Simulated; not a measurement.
# F2LiCr, a composed functional: a self-consistent calculation at fixed positions

Program: an electronic-structure code (development build), plane waves with its own PAW datasets. The cell is a known structure type with other elements put in, then strained and with its atoms displaced. It was generated, and needn't be a real material.

## Input

Lengths are in Å, energies in eV and positions fractional. Keys for the starting density, mixing and convergence are left out.

```yaml
crystal:
  lattice:
    - [2.941246, 0.026793, 0.020807]
    - [-1.44742, 2.68899, -0.015982]
    - [0.019033, -1.812268, 4.906942]
  atoms:
    - { symbol: F, position: [0.309959, 0.537762, 0.720156] }
    - { symbol: F, position: [0.837546, 0.488059, 0.228872] }
    - { symbol: Li, position: [0.955882, 0.995807, 0.973511] }
    - { symbol: Cr, position: [0.449243, 0.924983, 0.482393], spin: 2.1 }
  symmetry: { detect: false, time_reversal: true }
kpoints:
  mp_grid: { grid: [4, 4, 2], shift: [0, 0, 0] }
magnetization:
  spin_polarized: true
scf:
  occupations: { method: fermi_dirac }
hamiltonian:
  pseudopotentials: { kind: paw }
  xc: { exchange: pbe, correlation: pbe, exx: { coeff: 0.214 } }
basis:
  ecutwfc: 420
```

## Result

The hybrid ran on the mesh above. Its free energy and density were then corrected to a 7×7×4 mesh, by adding the change that a PBE run showed between the two meshes.

- Free energy: -5198.9698 eV per cell, -1299.7424 eV per atom (its zero depends on the PAW datasets)
- Valence electrons: 31
- k-points at the start of the run: 20
- Spin: collinear
- Total spin moment of the cell: about 5.0 μB

Electrons near each atom are the smooth valence density's integral over a sphere (radii in Å: F 0.96, Li 1.40, Cr 1.40). The spheres may overlap, only waves up to 11 Å⁻¹ are summed, and the values aren't ionic charges. The spin moments are the program's own, from other spheres that don't overlap.

| Atom | Electrons | Spin moment, μB |
|---|---|---|
| F 1 | 6.83 | 0.10 |
| F 2 | 6.83 | 0.10 |
| Li 3 | 3.38 | 0.01 |
| Cr 4 | 13.94 | 3.33 |

Long-wave Fourier components of the smooth valence density, as its integral over the cell times exp(-iG·r), in electrons:

| h k l | d, Å | Re | Im |
|---|---|---|---|
| 0 0 1 | 4.903 | -9.86 | -0.99 |
| 0 1 -1 | 2.660 | -4.77 | -3.83 |
| 1 0 0 | 2.567 | -5.79 | -2.59 |
| 0 1 0 | 2.533 | -0.43 | 4.71 |
| 1 -1 0 | 2.520 | -8.99 | 2.62 |
| 0 0 2 | 2.451 | 0.51 | -0.68 |
| 1 0 -1 | 2.445 | 1.97 | 7.54 |
| 1 -1 1 | 2.432 | 0.72 | 2.39 |
| 0 1 -2 | 2.182 | 16.7 | -1.94 |
| 1 0 1 | 2.135 | 16.2 | 1.21 |
| 1 -1 -1 | 2.089 | 15.5 | -5.97 |
| 0 1 1 | 1.986 | -5.32 | -3.55 |
| 1 -1 2 | 1.947 | -3.19 | 0.23 |
| 1 0 -2 | 1.939 | -5.33 | -0.51 |

This state isn't known to be the ground state.
